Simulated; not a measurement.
# O6NdNbBa2, a composed functional: a self-consistent calculation at fixed positions

Program: an electronic-structure code (development build), plane waves with its own PAW datasets. The cell matches entry 1528499 of the Crystallography Open Database, at 1.016 times its volume per atom.

## Input

Lengths are in Å, energies in eV and positions fractional. Keys for the starting density, mixing and convergence are left out.

```yaml
crystal:
  lattice:
    - [3.045798, 3.038901, 4.292357]
    - [3.045798, -3.038901, 4.292357]
    - [3.065885, 3.038901, -4.292357]
  atoms:
    - { symbol: O, position: [0.292, 0.953, 0.193] }
    - { symbol: O, position: [0.24, 0.515, 0.807] }
    - { symbol: O, position: [0.708, 0.047, 0.807] }
    - { symbol: O, position: [0.76, 0.485, 0.193] }
    - { symbol: Nd, position: [0.0, 0.5, 0.5] }
    - { symbol: O, position: [0.276, 0.547, 0.271] }
    - { symbol: O, position: [0.724, 0.453, 0.729] }
    - { symbol: Nb, position: [0.5, 0.5, 0.0] }
    - { symbol: Ba, position: [0.7509, 0.9981, 0.2472] }
    - { symbol: Ba, position: [0.2491, 0.0019, 0.7528] }
kpoints:
  mp_grid: { grid: [4, 4, 4], shift: [0.5, 0.5, 0.5] }
magnetization:
  spin_polarized: false
scf:
  occupations: { method: methfessel_paxton, width: 0.0943 }
  lower_state_search: "off"
hamiltonian:
  pseudopotentials: { kind: paw }
  xc: { exchange: rpbe, correlation: lyp }
basis:
  ecutwfc: 420
```

## Result

- Free energy: -27233.3874 eV per cell, -2723.3387 eV per atom (its zero depends on the PAW datasets)
- Energy extrapolated to zero smearing: -27233.3733 eV per cell
- Valence electrons: 83
- k-points at the start of the run: 22
- Spin: not polarised

Electrons near each atom are the smooth valence density's integral over a sphere (radii in Å: O 0.95, Nd 1.40, Nb 1.40, Ba 1.40). The spheres may overlap, only waves up to 11 Å⁻¹ are summed, and the values aren't ionic charges.

| Atom | Electrons |
|---|---|
| O 1 | 5.74 |
| O 2 | 5.74 |
| O 3 | 5.74 |
| O 4 | 5.74 |
| Nd 5 | 11.63 |
| O 6 | 5.75 |
| O 7 | 5.75 |
| Nb 8 | 12.29 |
| Ba 9 | 7.36 |
| Ba 10 | 7.36 |

Long-wave Fourier components of the smooth valence density, as its integral over the cell times exp(-iG·r), in electrons:

| h k l | d, Å | Re | Im |
|---|---|---|---|
| 0 0 1 | 4.984 | 6.13 | 0.00 |
| 1 1 0 | 4.973 | 5.10 | 0.00 |
| 0 1 -1 | 4.960 | -3.48 | 0.00 |
| 1 0 0 | 4.960 | -3.48 | 0.00 |
| 0 1 0 | 4.310 | -17.7 | 0.00 |
| 1 0 1 | 4.310 | -17.7 | 0.00 |
| 1 1 -1 | 4.292 | 17.1 | 0.00 |
| 1 1 1 | 3.056 | 11.1 | 0.00 |
| 0 1 -2 | 3.044 | -12.2 | 0.00 |
| 1 0 -1 | 3.044 | -12.2 | 0.00 |
| 1 -1 1 | 3.039 | 11.6 | 0.00 |
| 1 2 -1 | 3.039 | -12.7 | 0.00 |
| 2 1 0 | 3.039 | -12.7 | 0.00 |
| 0 1 1 | 2.603 | 4.81 | 0.00 |

A later search on this cell and these settings reached a state 3.9 meV per atom lower, so the state above isn't the ground state.
